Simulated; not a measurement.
# Na2Sc2Se3, r2SCAN: a self-consistent calculation at fixed positions

Program: an electronic-structure code (development build), plane waves with its own PAW datasets. The cell is a crystal's, with a point defect. It was generated, and needn't be a real material.

## Input

Lengths are in Å, energies in eV and positions fractional. Keys for the starting density, mixing and convergence are left out.

```yaml
crystal:
  lattice:
    - [6.246431, 3.30268, -0.014888]
    - [-2.089383, 3.315218, 0.017913]
    - [-2.114944, 1.127117, 7.155807]
  atoms:
    - { symbol: Na, position: [0.990839, 0.023758, 0.987625] }
    - { symbol: Na, position: [0.491379, 0.515981, 0.989606] }
    - { symbol: Sc, position: [0.226917, 0.249432, 0.506467] }
    - { symbol: Sc, position: [0.755103, 0.757771, 0.50119] }
    - { symbol: Se, position: [0.624783, 0.1319, 0.707177] }
    - { symbol: Se, position: [0.369432, 0.855777, 0.26759] }
    - { symbol: Se, position: [0.875755, 0.361293, 0.297077] }
kpoints:
  mp_grid: { grid: [3, 5, 3], shift: [0.5, 0.5, 0.5] }
magnetization:
  spin_polarized: false
scf:
  occupations: { method: cold, width: 0.0158 }
  lower_state_search: "off"
hamiltonian:
  pseudopotentials: { kind: paw }
  xc: r2scan
total_charge: 2
basis:
  ecutwfc: 500
```

## Result

- Free energy: -23713.7995 eV per cell, -3387.6856 eV per atom (its zero depends on the PAW datasets)
- Energy extrapolated to zero smearing: -23713.7995 eV per cell
- Valence electrons: 86
- k-points at the start of the run: 23
- Spin: not polarised

Electrons near each atom are the smooth valence density's integral over a sphere (radii in Å: Na 1.40, Sc 1.40, Se 1.40). The spheres may overlap, only waves up to 11 Å⁻¹ are summed, and the values aren't ionic charges.

| Atom | Electrons |
|---|---|
| Na 1 | 8.12 |
| Na 2 | 8.14 |
| Sc 3 | 9.11 |
| Sc 4 | 9.25 |
| Se 5 | 14.99 |
| Se 6 | 14.85 |
| Se 7 | 15.02 |

Long-wave Fourier components of the smooth valence density, as its integral over the cell times exp(-iG·r), in electrons:

| h k l | d, Å | Re | Im |
|---|---|---|---|
| 0 0 1 | 7.144 | -12.5 | -13.3 |
| 1 0 0 | 6.948 | -8.62 | 10.4 |
| 1 0 -1 | 5.453 | 9.65 | 5.19 |
| 1 0 1 | 4.613 | -10.6 | -13.7 |
| 0 1 1 | 3.777 | 8.61 | 12.1 |
| 0 1 0 | 3.760 | 8.43 | -9.35 |
| 0 0 2 | 3.572 | -3.96 | 4.80 |
| 1 -1 -1 | 3.491 | 5.66 | -11.9 |
| 2 0 0 | 3.474 | -0.20 | 12.0 |
| 1 0 -2 | 3.415 | 8.15 | -13.0 |
| 2 0 -1 | 3.350 | -6.91 | -0.04 |
| 1 -1 0 | 3.345 | -7.87 | 5.23 |
| 1 1 0 | 3.270 | 3.86 | -12.8 |
| 1 1 1 | 3.170 | -6.74 | -0.41 |

This state isn't known to be the ground state.
